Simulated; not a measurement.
# CuTe, a composed functional: a self-consistent calculation at fixed positions

Program: an electronic-structure code (development build), plane waves with its own PAW datasets. The cell is a known structure type with other elements put in, at an estimated volume. It was generated, and needn't be a real material.

## Input

Lengths are in Å, energies in eV and positions fractional. Keys for the starting density, mixing and convergence are left out.

```yaml
crystal:
  lattice:
    - [3.658953, 0.0, 0.0]
    - [0.0, 3.658953, 0.0]
    - [0.0, 0.0, 3.658953]
  atoms:
    - { symbol: Cu, position: [0.0, 0.0, 0.0] }
    - { symbol: Te, position: [0.5, 0.5, 0.5] }
kpoints:
  mp_grid: { grid: [5, 5, 5], shift: [0.5, 0.5, 0.5] }
magnetization:
  spin_polarized: false
scf:
  occupations: { method: fermi_dirac }
  lower_state_search: "off"
hamiltonian:
  pseudopotentials: { kind: paw }
  xc: { exchange: rpw86, correlation: pbe }
basis:
  ecutwfc: 420
```

## Result

- Free energy: -13683.9259 eV per cell, -6841.9630 eV per atom (its zero depends on the PAW datasets)
- Energy extrapolated to zero smearing: -13683.8955 eV per cell
- Valence electrons: 35
- k-points at the start of the run: 10
- Spin: not polarised

Electrons near each atom are the smooth valence density's integral over a sphere (radii in Å: Cu 1.40, Te 1.40). The spheres may overlap, only waves up to 11 Å⁻¹ are summed, and the values aren't ionic charges.

| Atom | Electrons |
|---|---|
| Cu 1 | 18.10 |
| Te 2 | 13.88 |

Long-wave Fourier components of the smooth valence density, as its integral over the cell times exp(-iG·r), in electrons:

| h k l | d, Å | Re | Im |
|---|---|---|---|
| 0 0 1 | 3.659 | 4.83 | 0.00 |
| 0 1 0 | 3.659 | 4.83 | 0.00 |
| 1 0 0 | 3.659 | 4.83 | 0.00 |
| 0 1 1 | 2.587 | 21.6 | 0.00 |
| 0 1 -1 | 2.587 | 21.6 | 0.00 |
| 1 0 1 | 2.587 | 21.6 | 0.00 |
| 1 0 -1 | 2.587 | 21.6 | 0.00 |
| 1 1 0 | 2.587 | 21.6 | 0.00 |
| 1 -1 0 | 2.587 | 21.6 | 0.00 |
| 1 1 1 | 2.112 | 5.47 | 0.00 |
| 1 1 -1 | 2.112 | 5.47 | 0.00 |
| 1 -1 1 | 2.112 | 5.47 | 0.00 |
| 1 -1 -1 | 2.112 | 5.47 | 0.00 |
| 0 0 2 | 1.829 | 15.9 | 0.00 |

This state isn't known to be the ground state.
